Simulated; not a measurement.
# Co2Ni2Sb4, PBE with spin-orbit coupling: a self-consistent calculation at fixed positions

Program: an electronic-structure code (development build), plane waves with its own PAW datasets. The cell is a known structure type with other elements put in, at an estimated volume. It was generated, and needn't be a real material.

## Input

Lengths are in Å, energies in eV and positions fractional. Keys for the starting density, mixing and convergence are left out.

```yaml
crystal:
  lattice:
    - [1.98281039, 3.43432804, 0.0]
    - [-1.9828094, 3.43432804, 5.02990495]
    - [3.96561979, 0.0, 5.02990495]
  atoms:
    - { symbol: Co, position: [0.0, 0.0, 0.0], spin: 3, spin_axis: [0.61913, 0.0, 0.78529] }
    - { symbol: Co, position: [0.5, 0.5, 0.5], spin: -3, spin_axis: [0.61913, 0.0, 0.78529] }
    - { symbol: Ni, position: [0.25, 0.75, 0.75], spin: 2, spin_axis: [0.61913, 0.0, 0.78529] }
    - { symbol: Ni, position: [0.75, 0.25, 0.25], spin: -2, spin_axis: [0.61913, 0.0, 0.78529] }
    - { symbol: Sb, position: [0.36485, 0.30182, 0.96848] }
    - { symbol: Sb, position: [0.86485, 0.80182, 0.46848] }
    - { symbol: Sb, position: [0.13515, 0.19818, 0.53152] }
    - { symbol: Sb, position: [0.63515, 0.69818, 0.03152] }
kpoints:
  mp_grid: { grid: [5, 3, 3], shift: [0.0, 0.0, 0.0] }
magnetization:
  noncollinear: true
  spin_orbit: true
scf:
  occupations: { method: fermi_dirac, width: 0.017 }
hamiltonian:
  pseudopotentials: { kind: paw_fr }
  xc: pbe
basis:
  ecutwfc: 420
```

## Result

- Free energy: -47881.4978 eV per cell, -5985.1872 eV per atom (its zero depends on the PAW datasets)
- Energy extrapolated to zero smearing: -47881.4938 eV per cell
- Valence electrons: 130
- k-points at the start of the run: 23
- Spin: spinor wavefunctions, with every site's spin moment under 0.01 μB

Electrons near each atom are the smooth valence density's integral over a sphere (radii in Å: Co 1.39, Ni 1.38, Sb 1.40). The spheres may overlap, only waves up to 11 Å⁻¹ are summed, and the values aren't ionic charges.

| Atom | Electrons |
|---|---|
| Co 1 | 16.82 |
| Co 2 | 16.82 |
| Ni 3 | 18.08 |
| Ni 4 | 18.08 |
| Sb 5 | 13.29 |
| Sb 6 | 13.29 |
| Sb 7 | 13.29 |
| Sb 8 | 13.29 |

Long-wave Fourier components of the smooth valence density, as its integral over the cell times exp(-iG·r), in electrons:

| h k l | d, Å | Re | Im |
|---|---|---|---|
| 0 1 1 | 5.030 | -8.09 | 0.00 |
| 1 1 0 | 3.434 | 36.3 | 0.00 |
| 1 0 1 | 3.434 | 36.2 | 0.00 |
| 0 1 -1 | 3.434 | 36.2 | 0.00 |
| 1 2 1 | 2.836 | 29.1 | 0.00 |
| 1 0 -1 | 2.836 | -28.8 | 0.00 |
| 1 1 2 | 2.836 | -28.8 | 0.00 |
| 1 -1 0 | 2.836 | 29.1 | 0.00 |
| 0 0 2 | 2.836 | 29.1 | 0.00 |
| 0 2 0 | 2.836 | -28.8 | 0.00 |
| 0 2 2 | 2.515 | 18.3 | 0.00 |
| 1 3 2 | 2.029 | 46.8 | 0.00 |
| 1 -1 -2 | 2.029 | 57.3 | 0.00 |
| 1 2 3 | 2.029 | 57.3 | 0.00 |

This state isn't known to be the ground state.
